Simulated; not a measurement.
# I2Sb2Se4Mn2, r2SCAN: a self-consistent calculation at fixed positions

Program: an electronic-structure code (development build), plane waves with its own PAW datasets. The cell is a slab in vacuum. It was generated, and needn't be a real material.

## Input

Lengths are in Å, energies in eV and positions fractional. Keys for the starting density, mixing and convergence are left out.

```yaml
crystal:
  lattice:
    - [6.840708, 0.0, 0.0]
    - [-0.131853, 10.598653, 0.0]
    - [0.0, 0.0, 12.163433]
  atoms:
    - { symbol: I, position: [0.595336, 0.916086, 0.268639] }
    - { symbol: I, position: [0.260141, 0.083369, 0.042224] }
    - { symbol: Sb, position: [0.471881, 0.309476, 0.245162] }
    - { symbol: Sb, position: [0.37994, 0.682688, 0.065924] }
    - { symbol: Se, position: [0.059829, 0.740577, 0.188852] }
    - { symbol: Se, position: [0.782908, 0.257546, 0.132487] }
    - { symbol: Se, position: [0.601501, 0.547878, 0.26701] }
    - { symbol: Se, position: [0.256416, 0.443529, 0.043415] }
    - { symbol: Mn, position: [0.926171, 0.496395, 0.153104], spin: -4.5 }
    - { symbol: Mn, position: [0.924852, 0.996431, 0.157835], spin: 4.5 }
kpoints:
  mp_grid: { grid: [3, 2, 1], shift: [0.0, 0.5, 0.0] }
magnetization:
  spin_polarized: true
scf:
  occupations: { method: fermi_dirac }
hamiltonian:
  pseudopotentials: { kind: paw }
  xc: r2scan
basis:
  ecutwfc: 500
```

## Result

- Free energy: -57776.6756 eV per cell, -5777.6676 eV per atom (its zero depends on the PAW datasets)
- Energy extrapolated to zero smearing: -57776.6411 eV per cell
- Valence electrons: 158
- k-points at the start of the run: 3
- Spin: collinear
- Total spin moment of the cell: about 0.1 μB

Electrons near each atom are the smooth valence density's integral over a sphere (radii in Å: I 1.40, Sb 1.40, Se 1.40, Mn 1.40). The spheres may overlap, only waves up to 11 Å⁻¹ are summed, and the values aren't ionic charges. The spin moments are the program's own, from other spheres that don't overlap.

| Atom | Electrons | Spin moment, μB |
|---|---|---|
| I 1 | 15.08 | 0.01 |
| I 2 | 15.07 | 0.00 |
| Sb 3 | 12.84 | -0.02 |
| Sb 4 | 12.80 | -0.02 |
| Se 5 | 14.88 | 0.01 |
| Se 6 | 14.95 | 0.01 |
| Se 7 | 14.90 | 0.03 |
| Se 8 | 14.90 | 0.02 |
| Mn 9 | 13.71 | -4.44 |
| Mn 10 | 13.61 | 4.53 |

Long-wave Fourier components of the smooth valence density, as its integral over the cell times exp(-iG·r), in electrons:

| h k l | d, Å | Re | Im |
|---|---|---|---|
| 0 0 1 | 12.163 | 73.4 | -110 |
| 0 1 0 | 10.599 | -13.7 | -1.02 |
| 0 1 1 | 7.991 | -2.81 | 1.63 |
| 0 1 -1 | 7.991 | -11.1 | -17.2 |
| 1 0 0 | 6.840 | -7.46 | -2.59 |
| 0 0 2 | 6.082 | -29.2 | -67.7 |
| 1 0 1 | 5.962 | 31.4 | -17.8 |
| 1 0 -1 | 5.962 | -6.14 | -29.8 |
| 1 -1 0 | 5.780 | 1.39 | -0.91 |
| 1 1 0 | 5.715 | 13.5 | 8.46 |
| 0 2 0 | 5.299 | 17.1 | 1.24 |
| 0 1 2 | 5.275 | -3.80 | -5.07 |
| 0 1 -2 | 5.275 | 6.92 | -17.3 |
| 1 -1 1 | 5.221 | -12.1 | 6.62 |

This state isn't known to be the ground state.
